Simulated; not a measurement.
# CO4, a composed functional: a self-consistent calculation at fixed positions

Program: an electronic-structure code (development build), plane waves with its own PAW datasets. The system is an isolated atom, molecule or cluster in a periodic box.

## Input

Lengths are in Å, energies in eV and positions fractional. Keys for the starting density, mixing and convergence are left out.

```yaml
crystal:
  lattice:
    - [12.083549, 0.0, 0.0]
    - [0.0, 12.083549, 0.0]
    - [0.0, 0.0, 12.083549]
  atoms:
    - { symbol: C, position: [0.5, 0.5, 0.5] }
    - { symbol: O, position: [0.610858221, 0.5, 0.5] }
    - { symbol: O, position: [0.5, 0.610858221, 0.5] }
    - { symbol: O, position: [0.389141779, 0.5, 0.5] }
    - { symbol: O, position: [0.5, 0.389141779, 0.5] }
kpoints:
  mp_grid: { grid: [1, 1, 1], shift: [0.0, 0.0, 0.0] }
magnetization:
  spin_polarized: false
scf:
  occupations: { method: fermi_dirac }
  lower_state_search: "off"
hamiltonian:
  pseudopotentials: { kind: paw }
  xc:
    exchange: { pbe: { weight: 1.0, kappa: 1.282, mu: 0.1723 } }
    correlation: pbe
basis:
  ecutwfc: 420
```

## Result

- Free energy: -2493.5224 eV per cell, -498.7045 eV per atom (its zero depends on the PAW datasets)
- Energy extrapolated to zero smearing: -2493.3326 eV per cell
- Valence electrons: 28
- k-points at the start of the run: 1
- Spin: not polarised

Electrons near each atom are the smooth valence density's integral over a sphere (radii in Å: C 1.06, O 0.95). The spheres may overlap, only waves up to 11 Å⁻¹ are summed, and the values aren't ionic charges.

| Atom | Electrons |
|---|---|
| C 1 | 6.18 |
| O 2 | 5.63 |
| O 3 | 5.63 |
| O 4 | 5.63 |
| O 5 | 5.63 |

Long-wave Fourier components of the smooth valence density, as its integral over the cell times exp(-iG·r), in electrons:

| h k l | d, Å | Re | Im |
|---|---|---|---|
| 0 0 1 | 12.084 | -27.3 | 0.00 |
| 0 1 0 | 12.084 | -24.5 | 0.00 |
| 1 0 0 | 12.084 | -24.5 | 0.00 |
| 0 1 1 | 8.544 | 23.9 | 0.00 |
| 0 1 -1 | 8.544 | 23.9 | 0.00 |
| 1 0 1 | 8.544 | 23.9 | 0.00 |
| 1 0 -1 | 8.544 | 23.9 | 0.00 |
| 1 1 0 | 8.544 | 21.2 | 0.00 |
| 1 -1 0 | 8.544 | 21.2 | 0.00 |
| 1 1 1 | 6.976 | -20.6 | 0.00 |
| 1 1 -1 | 6.976 | -20.6 | 0.00 |
| 1 -1 1 | 6.976 | -20.6 | 0.00 |
| 1 -1 -1 | 6.976 | -20.6 | 0.00 |
| 0 0 2 | 6.042 | 25.4 | 0.00 |

This state isn't known to be the ground state.
